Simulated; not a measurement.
# Ba2Na2O6B2, r2SCAN: a self-consistent calculation at fixed positions

Program: an electronic-structure code (development build), plane waves with its own PAW datasets. The cell is strained, with displaced atoms. It was generated, and needn't be a real material.

## Input

Lengths are in Å, energies in eV and positions fractional. Keys for the starting density, mixing and convergence are left out.

```yaml
crystal:
  lattice:
    - [4.879585, 2.807526, -0.043693]
    - [4.859412, -2.772819, -0.034993]
    - [1.018575, 0.013009, -6.267171]
  atoms:
    - { symbol: Ba, position: [0.669455, 0.645654, 0.265434] }
    - { symbol: Ba, position: [0.319106, 0.368664, 0.730054] }
    - { symbol: Na, position: [0.012463, 0.985346, 0.991644] }
    - { symbol: Na, position: [0.012308, 0.975021, 0.512819] }
    - { symbol: O, position: [0.789858, 0.805158, 0.783402] }
    - { symbol: O, position: [0.176215, 0.225081, 0.166935] }
    - { symbol: O, position: [0.807992, 0.409603, 0.702704] }
    - { symbol: O, position: [0.582416, 0.197007, 0.298004] }
    - { symbol: O, position: [0.144825, 0.660427, 0.273792] }
    - { symbol: O, position: [0.395828, 0.825775, 0.719857] }
    - { symbol: B, position: [0.671404, 0.650937, 0.73267] }
    - { symbol: B, position: [0.344406, 0.328835, 0.24215] }
kpoints:
  mp_grid: { grid: [4, 4, 3], shift: [0.0, 0.0, 0.0] }
magnetization:
  spin_polarized: false
scf:
  occupations: { method: cold, width: 0.0123 }
  lower_state_search: "off"
hamiltonian:
  pseudopotentials: { kind: paw }
  xc: r2scan
basis:
  ecutwfc: 500
```

## Result

- Free energy: -18645.4199 eV per cell, -1553.7850 eV per atom (its zero depends on the PAW datasets)
- Energy extrapolated to zero smearing: -18645.4199 eV per cell
- Valence electrons: 80
- k-points at the start of the run: 26
- Spin: not polarised

Electrons near each atom are the smooth valence density's integral over a sphere (radii in Å: Ba 1.40, Na 1.40, O 0.95, B 1.15). The spheres may overlap, only waves up to 11 Å⁻¹ are summed, and the values aren't ionic charges.

| Atom | Electrons |
|---|---|
| Ba 1 | 7.36 |
| Ba 2 | 7.37 |
| Na 3 | 8.35 |
| Na 4 | 8.41 |
| O 5 | 5.84 |
| O 6 | 5.76 |
| O 7 | 6.06 |
| O 8 | 5.99 |
| O 9 | 5.70 |
| O 10 | 5.90 |
| B 11 | 6.26 |
| B 12 | 4.91 |

Long-wave Fourier components of the smooth valence density, as its integral over the cell times exp(-iG·r), in electrons:

| h k l | d, Å | Re | Im |
|---|---|---|---|
| 0 0 1 | 6.259 | -3.06 | 1.72 |
| 1 0 0 | 4.838 | 7.87 | -0.82 |
| 0 1 0 | 4.811 | 4.80 | 3.48 |
| 1 1 0 | 4.800 | 4.68 | 0.44 |
| 1 1 1 | 4.162 | 3.87 | -1.34 |
| 1 0 1 | 4.001 | -2.69 | -2.88 |
| 0 1 1 | 3.974 | -4.17 | -0.62 |
| 1 0 -1 | 3.675 | 9.20 | -1.83 |
| 0 1 -1 | 3.672 | 9.15 | -2.14 |
| 1 1 -1 | 3.532 | -11.5 | -0.84 |
| 0 0 2 | 3.129 | -19.9 | -3.49 |
| 1 1 2 | 2.850 | 7.93 | 1.30 |
| 1 -1 0 | 2.790 | 13.7 | -4.79 |
| 2 1 0 | 2.784 | 16.0 | -0.95 |

This state isn't known to be the ground state.
